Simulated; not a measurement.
# ClBrO2Sc2, a composed functional: a self-consistent calculation at fixed positions

Program: an electronic-structure code (development build), plane waves with its own PAW datasets. The cell is a crystal's, with a point defect. It was generated, and needn't be a real material.

## Input

Lengths are in Å, energies in eV and positions fractional. Keys for the starting density, mixing and convergence are left out.

```yaml
crystal:
  lattice:
    - [3.482599, -0.004261, -0.02316]
    - [-0.004745, 3.864867, -0.036423]
    - [-0.056749, -0.080136, 8.493589]
  atoms:
    - { symbol: Cl, position: [0.248408, 0.269645, 0.167574] }
    - { symbol: Br, position: [0.757938, 0.730284, 0.834116] }
    - { symbol: O, position: [0.757171, 0.732397, 0.475967] }
    - { symbol: O, position: [0.227087, 0.262829, 0.523242] }
    - { symbol: Sc, position: [0.763999, 0.241077, 0.388635] }
    - { symbol: Sc, position: [0.244576, 0.754087, 0.606106] }
kpoints:
  mp_grid: { grid: [5, 5, 2], shift: [0.0, 0.0, 0.5] }
magnetization:
  spin_polarized: false
scf:
  occupations: { method: fermi_dirac }
  lower_state_search: "off"
hamiltonian:
  pseudopotentials: { kind: paw }
  xc: { exchange: r2scan, correlation: pbe }
basis:
  ecutwfc: 500
```

## Result

- Free energy: -9308.1026 eV per cell, -1551.3504 eV per atom (its zero depends on the PAW datasets)
- Energy extrapolated to zero smearing: -9308.1026 eV per cell
- Valence electrons: 48
- k-points at the start of the run: 25
- Spin: not polarised

Electrons near each atom are the smooth valence density's integral over a sphere (radii in Å: Cl 1.28, Br 1.40, O 0.95, Sc 1.40). The spheres may overlap, only waves up to 11 Å⁻¹ are summed, and the values aren't ionic charges.

| Atom | Electrons |
|---|---|
| Cl 1 | 6.27 |
| Br 2 | 6.20 |
| O 3 | 5.86 |
| O 4 | 5.86 |
| Sc 5 | 9.97 |
| Sc 6 | 10.04 |

Long-wave Fourier components of the smooth valence density, as its integral over the cell times exp(-iG·r), in electrons:

| h k l | d, Å | Re | Im |
|---|---|---|---|
| 0 0 1 | 8.492 | -20.5 | -0.43 |
| 0 0 2 | 4.246 | 8.56 | -0.23 |
| 0 1 0 | 3.864 | -1.49 | -0.50 |
| 0 1 -1 | 3.543 | 14.5 | -0.34 |
| 0 1 1 | 3.493 | -14.2 | -0.45 |
| 1 0 0 | 3.482 | 2.03 | -0.58 |
| 1 0 -1 | 3.237 | -4.82 | -0.10 |
| 1 0 1 | 3.207 | 1.98 | -0.21 |
| 0 1 -2 | 2.885 | -4.57 | 0.54 |
| 0 1 2 | 2.831 | 3.97 | 0.94 |
| 0 0 3 | 2.831 | -8.38 | 0.27 |
| 1 0 -2 | 2.710 | 19.1 | -0.20 |
| 1 0 2 | 2.675 | -17.1 | 0.30 |
| 1 -1 0 | 2.590 | 1.95 | 0.75 |

This state isn't known to be the ground state.
